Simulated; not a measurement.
# Tm2Ge4, PBE: a self-consistent calculation at fixed positions

Program: an electronic-structure code (development build), plane waves with its own PAW datasets. The cell is strained, with displaced atoms. It was generated, and needn't be a real material.

## Input

Lengths are in Å, energies in eV and positions fractional. Keys for the starting density, mixing and convergence are left out.

```yaml
crystal:
  lattice:
    - [4.074975, -0.009839, -0.027955]
    - [2.056834, -7.937896, -0.016763]
    - [0.027, -0.001368, -3.938845]
  atoms:
    - { symbol: Tm, position: [0.119408, 0.796372, 0.729332] }
    - { symbol: Tm, position: [0.912788, 0.18322, 0.232223] }
    - { symbol: Ge, position: [0.716058, 0.50983, 0.7198] }
    - { symbol: Ge, position: [0.248645, 0.483207, 0.217227] }
    - { symbol: Ge, position: [0.409328, 0.107682, 0.721469] }
    - { symbol: Ge, position: [0.554676, 0.88963, 0.256977] }
kpoints:
  mp_grid: { grid: [5, 3, 5], shift: [0.5, 0.5, 0.5] }
magnetization:
  spin_polarized: false
scf:
  occupations: { method: fermi_dirac, width: 0.0802 }
  lower_state_search: "off"
hamiltonian:
  pseudopotentials: { kind: paw }
  xc: pbe
basis:
  ecutwfc: 420
```

## Result

- Free energy: -43005.1578 eV per cell, -7167.5263 eV per atom (its zero depends on the PAW datasets)
- Energy extrapolated to zero smearing: -43004.8997 eV per cell
- Valence electrons: 102
- k-points at the start of the run: 38
- Spin: not polarised

Electrons near each atom are the smooth valence density's integral over a sphere (radii in Å: Tm 1.40, Ge 1.40). The spheres may overlap, only waves up to 11 Å⁻¹ are summed, and the values aren't ionic charges.

| Atom | Electrons |
|---|---|
| Tm 1 | 20.93 |
| Tm 2 | 20.97 |
| Ge 3 | 12.74 |
| Ge 4 | 12.73 |
| Ge 5 | 13.03 |
| Ge 6 | 13.03 |

Long-wave Fourier components of the smooth valence density, as the integral over the cell of the density times exp(-iG·r), in electrons:

| h k l | d, Å | Re | Im |
|---|---|---|---|
| 0 1 0 | 7.933 | 9.12 | 0.56 |
| 0 2 0 | 3.966 | -0.98 | -2.49 |
| 1 1 0 | 3.951 | 9.42 | -3.72 |
| 1 0 0 | 3.942 | 6.58 | -5.43 |
| 0 0 1 | 3.939 | -2.63 | -0.18 |
| 0 1 1 | 3.529 | -22.1 | -5.49 |
| 0 1 -1 | 3.527 | 18.4 | -1.19 |
| 1 2 0 | 3.235 | -17.7 | -1.58 |
| 1 -1 0 | 3.220 | -13.9 | 1.02 |
| 1 1 1 | 2.808 | -0.98 | 4.26 |
| 1 0 1 | 2.805 | 10.3 | -3.46 |
| 0 2 1 | 2.796 | 1.89 | -2.56 |
| 0 2 -1 | 2.794 | -1.50 | 1.52 |
| 1 1 -1 | 2.771 | 3.44 | -0.97 |

This state isn't known to be the ground state. Spin polarisation was switched off, and a magnetic state may lie much lower.
